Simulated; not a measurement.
# Sr2V, PBE: a self-consistent calculation at fixed positions

Program: an electronic-structure code (development build), plane waves with its own PAW datasets. The cell is a known structure type with other elements put in, at an estimated volume. It was generated, and needn't be a real material.

## Input

Lengths are in Å, energies in eV and positions fractional. Keys for the starting density, mixing and convergence are left out.

```yaml
crystal:
  lattice:
    - [1.948952, 3.375684, 0.0]
    - [-1.948952, 3.375684, 0.0]
    - [-1.948952, 1.125224, 6.765199]
  atoms:
    - { symbol: Sr, position: [0.2639, 0.4722, 0.7917] }
    - { symbol: Sr, position: [0.7361, 0.5278, 0.2083] }
    - { symbol: V, position: [0.0, 0.0, 0.0] }
kpoints:
  mp_grid: { grid: [5, 6, 3], shift: [0.5, 0.0, 0.0] }
magnetization:
  spin_polarized: false
scf:
  occupations: { method: cold, width: 0.0433 }
  lower_state_search: "off"
hamiltonian:
  pseudopotentials: { kind: paw }
  xc: pbe
basis:
  ecutwfc: 420
```

## Result

- Free energy: -9994.7508 eV per cell, -3331.5836 eV per atom (its zero depends on the PAW datasets)
- Energy extrapolated to zero smearing: -9994.7504 eV per cell
- Valence electrons: 33
- k-points at the start of the run: 46
- Spin: not polarised

Electrons near each atom are the smooth valence density's integral over a sphere (radii in Å: Sr 1.40, V 1.40). The spheres may overlap, only waves up to 11 Å⁻¹ are summed, and the values aren't ionic charges.

| Atom | Electrons |
|---|---|
| Sr 1 | 8.35 |
| Sr 2 | 8.35 |
| V 3 | 12.35 |

Long-wave Fourier components of the smooth valence density, as its integral over the cell times exp(-iG·r), in electrons:

| h k l | d, Å | Re | Im |
|---|---|---|---|
| 0 0 1 | 6.765 | 16.2 | 0.00 |
| 0 0 2 | 3.383 | -0.09 | 0.00 |
| 1 0 0 | 3.330 | 8.07 | 0.00 |
| 0 1 1 | 3.330 | 8.07 | 0.00 |
| 1 1 0 | 3.330 | 8.07 | 0.00 |
| 1 0 -1 | 3.203 | -1.03 | 0.00 |
| 0 1 0 | 3.203 | -1.01 | 0.00 |
| 1 1 1 | 3.203 | -1.03 | 0.00 |
| 0 1 2 | 2.811 | 15.8 | 0.00 |
| 1 0 1 | 2.811 | 15.9 | 0.00 |
| 1 1 -1 | 2.811 | 15.9 | 0.00 |
| 1 0 -2 | 2.595 | 4.27 | 0.00 |
| 0 1 -1 | 2.595 | 4.28 | 0.00 |
| 1 1 2 | 2.595 | 4.27 | 0.00 |

This state isn't known to be the ground state.
